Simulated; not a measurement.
# Ag3Tb3Sn3, r2SCAN: a self-consistent calculation at fixed positions

Program: an electronic-structure code (development build), plane waves with its own PAW datasets. The cell is a known structure type with other elements put in, at an estimated volume. It was generated, and needn't be a real material.

## Input

Lengths are in Å, energies in eV and positions fractional. Keys for the starting density, mixing and convergence are left out.

```yaml
crystal:
  lattice:
    - [7.529402, 0.0, 0.0]
    - [-3.764701, 6.520654, 0.0]
    - [0.0, 0.0, 4.357837]
  atoms:
    - { symbol: Ag, position: [0.0, 0.0, 0.0] }
    - { symbol: Tb, position: [0.5867, 0.0, 0.0] }
    - { symbol: Tb, position: [0.4133, 0.4133, 0.0] }
    - { symbol: Tb, position: [0.0, 0.5867, 0.0] }
    - { symbol: Sn, position: [0.2467, 0.0, 0.5] }
    - { symbol: Sn, position: [0.7533, 0.7533, 0.5] }
    - { symbol: Sn, position: [0.0, 0.2467, 0.5] }
    - { symbol: Ag, position: [0.3333, 0.6667, 0.5] }
    - { symbol: Ag, position: [0.6667, 0.3333, 0.5] }
kpoints:
  mp_grid: { grid: [3, 3, 4], shift: [0.0, 0.0, 0.5] }
magnetization:
  spin_polarized: false
scf:
  occupations: { method: fermi_dirac, width: 0.0118 }
  lower_state_search: standard
hamiltonian:
  pseudopotentials: { kind: paw }
  xc: r2scan
basis:
  ecutwfc: 500
```

## Result

- Free energy: -70786.0453 eV per cell, -7865.1161 eV per atom (its zero depends on the PAW datasets)
- Energy extrapolated to zero smearing: -70786.0396 eV per cell
- Valence electrons: 156
- k-points at the start of the run: 18 (the crystal's symmetry wasn't imposed)
- Spin: not polarised

Electrons near each atom are the smooth valence density's integral over a sphere (radii in Å: Ag 1.40, Tb 1.40, Sn 1.40). The spheres may overlap, only waves up to 11 Å⁻¹ are summed, and the values aren't ionic charges.

| Atom | Electrons |
|---|---|
| Ag 1 | 18.26 |
| Tb 2 | 16.74 |
| Tb 3 | 16.74 |
| Tb 4 | 16.74 |
| Sn 5 | 12.32 |
| Sn 6 | 12.32 |
| Sn 7 | 12.32 |
| Ag 8 | 18.21 |
| Ag 9 | 18.21 |

Long-wave Fourier components of the smooth valence density, as the integral over the cell of the density times exp(-iG·r), in electrons:

| h k l | d, Å | Re | Im |
|---|---|---|---|
| 0 1 0 | 6.521 | 0.89 | 0.00 |
| 1 0 0 | 6.521 | 0.89 | 0.00 |
| 1 -1 0 | 6.521 | 0.86 | 0.00 |
| 0 0 1 | 4.358 | -3.59 | 0.00 |
| 1 1 0 | 3.765 | 17.5 | 6.79 |
| 1 -2 0 | 3.765 | 17.5 | 6.79 |
| 2 -1 0 | 3.765 | 17.5 | -6.79 |
| 0 1 1 | 3.623 | 9.29 | 0.00 |
| 0 1 -1 | 3.623 | 9.29 | 0.00 |
| 1 0 1 | 3.623 | 9.29 | 0.00 |
| 1 0 -1 | 3.623 | 9.29 | 0.00 |
| 1 -1 1 | 3.623 | 9.30 | 0.00 |
| 1 -1 -1 | 3.623 | 9.31 | 0.00 |
| 0 2 0 | 3.260 | 14.7 | 0.00 |

This state isn't known to be the ground state. Spin polarisation was switched off, and a magnetic state may lie much lower.
